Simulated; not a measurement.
# Al4Gd2, PBE: a self-consistent calculation at fixed positions

Program: an electronic-structure code (development build), plane waves with its own PAW datasets. The cell is a known structure type with other elements put in, at an estimated volume. It was generated, and needn't be a real material.

## Input

Lengths are in Å, energies in eV and positions fractional. Keys for the starting density, mixing and convergence are left out.

```yaml
crystal:
  lattice:
    - [0.0, 4.027089, 4.027089]
    - [4.027089, 0.0, 4.027089]
    - [4.027089, 4.027089, 0.0]
  atoms:
    - { symbol: Al, position: [0.625, 0.625, 0.625] }
    - { symbol: Al, position: [0.125, 0.625, 0.625] }
    - { symbol: Al, position: [0.625, 0.625, 0.125] }
    - { symbol: Al, position: [0.625, 0.125, 0.625] }
    - { symbol: Gd, position: [0.0, 0.0, 0.0] }
    - { symbol: Gd, position: [0.25, 0.25, 0.25] }
kpoints:
  mp_grid: { grid: [4, 4, 4], shift: [0.0, 0.0, 0.0] }
magnetization:
  spin_polarized: false
scf:
  occupations: { method: fermi_dirac }
  lower_state_search: "off"
hamiltonian:
  pseudopotentials: { kind: paw }
  xc: pbe
basis:
  ecutwfc: 420
```

## Result

- Free energy: -20803.6711 eV per cell, -3467.2785 eV per atom (its zero depends on the PAW datasets)
- Energy extrapolated to zero smearing: -20802.8506 eV per cell
- Valence electrons: 48
- k-points at the start of the run: 8
- Spin: not polarised

Electrons near each atom are the smooth valence density's integral over a sphere (radii in Å: Al 1.40, Gd 1.40). The spheres may overlap, only waves up to 11 Å⁻¹ are summed, and the values aren't ionic charges.

| Atom | Electrons |
|---|---|
| Al 1 | 2.05 |
| Al 2 | 2.05 |
| Al 3 | 2.05 |
| Al 4 | 2.05 |
| Gd 5 | 15.87 |
| Gd 6 | 15.87 |

Long-wave Fourier components of the smooth valence density, as its integral over the cell times exp(-iG·r), in electrons:

| h k l | d, Å | Re | Im |
|---|---|---|---|
| 0 0 1 | 4.650 | 11.7 | -11.7 |
| 0 1 0 | 4.650 | 11.7 | -11.7 |
| 1 0 0 | 4.650 | 11.7 | -11.7 |
| 1 1 1 | 4.650 | 11.7 | 11.7 |
| 0 1 -1 | 2.848 | 20.0 | 0.00 |
| 1 0 -1 | 2.848 | 20.0 | 0.00 |
| 1 1 2 | 2.848 | 20.0 | 0.00 |
| 1 2 1 | 2.848 | 20.0 | 0.00 |
| 1 -1 0 | 2.848 | 20.0 | 0.00 |
| 2 1 1 | 2.848 | 20.0 | 0.00 |
| 0 1 2 | 2.428 | 8.69 | 8.69 |
| 0 2 1 | 2.428 | 8.69 | 8.69 |
| 1 0 2 | 2.428 | 8.69 | 8.69 |
| 1 2 2 | 2.428 | 8.69 | -8.69 |

This state isn't known to be the ground state.
